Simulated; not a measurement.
# AgNd, a composed functional: a self-consistent calculation at fixed positions

Program: an electronic-structure code (development build), plane waves with its own PAW datasets. The cell is a known structure type with other elements put in, at an estimated volume. It was generated, and needn't be a real material.

## Input

Lengths are in Å, energies in eV and positions fractional. Keys for the starting density, mixing and convergence are left out.

```yaml
crystal:
  lattice:
    - [3.710172, 0.0, 0.0]
    - [0.0, 3.710172, 0.0]
    - [0.0, 0.0, 3.710172]
  atoms:
    - { symbol: Ag, position: [0.0, 0.0, 0.0] }
    - { symbol: Nd, position: [0.5, 0.5, 0.5] }
kpoints:
  mp_grid: { grid: [5, 5, 5], shift: [0.5, 0.5, 0.5] }
magnetization:
  spin_polarized: false
scf:
  occupations: { method: fermi_dirac, width: 0.0207 }
  lower_state_search: "off"
hamiltonian:
  pseudopotentials: { kind: paw }
  xc: { exchange: { rpw86: 0.69, slater: 0.31 }, correlation: vwn5 }
basis:
  ecutwfc: 420
```

## Result

- Free energy: -14979.3879 eV per cell, -7489.6940 eV per atom (its zero depends on the PAW datasets)
- Energy extrapolated to zero smearing: -14979.3618 eV per cell
- Valence electrons: 33
- k-points at the start of the run: 10
- Spin: not polarised

Electrons near each atom are the smooth valence density's integral over a sphere (radii in Å: Ag 1.40, Nd 1.40). The spheres may overlap, only waves up to 11 Å⁻¹ are summed, and the values aren't ionic charges.

| Atom | Electrons |
|---|---|
| Ag 1 | 18.16 |
| Nd 2 | 11.55 |

Long-wave Fourier components of the smooth valence density, as its integral over the cell times exp(-iG·r), in electrons:

| h k l | d, Å | Re | Im |
|---|---|---|---|
| 0 0 1 | 3.710 | 6.24 | 0.00 |
| 0 1 0 | 3.710 | 6.24 | 0.00 |
| 1 0 0 | 3.710 | 6.24 | 0.00 |
| 0 1 1 | 2.623 | 16.8 | 0.00 |
| 0 1 -1 | 2.623 | 16.8 | 0.00 |
| 1 0 1 | 2.623 | 16.8 | 0.00 |
| 1 0 -1 | 2.623 | 16.8 | 0.00 |
| 1 1 0 | 2.623 | 16.8 | 0.00 |
| 1 -1 0 | 2.623 | 16.8 | 0.00 |
| 1 1 1 | 2.142 | 5.18 | 0.00 |
| 1 1 -1 | 2.142 | 5.18 | 0.00 |
| 1 -1 1 | 2.142 | 5.18 | 0.00 |
| 1 -1 -1 | 2.142 | 5.18 | 0.00 |
| 0 0 2 | 1.855 | 9.97 | 0.00 |

A later search on this cell and these settings reached a state 32 meV per atom lower, so the state above isn't the ground state.
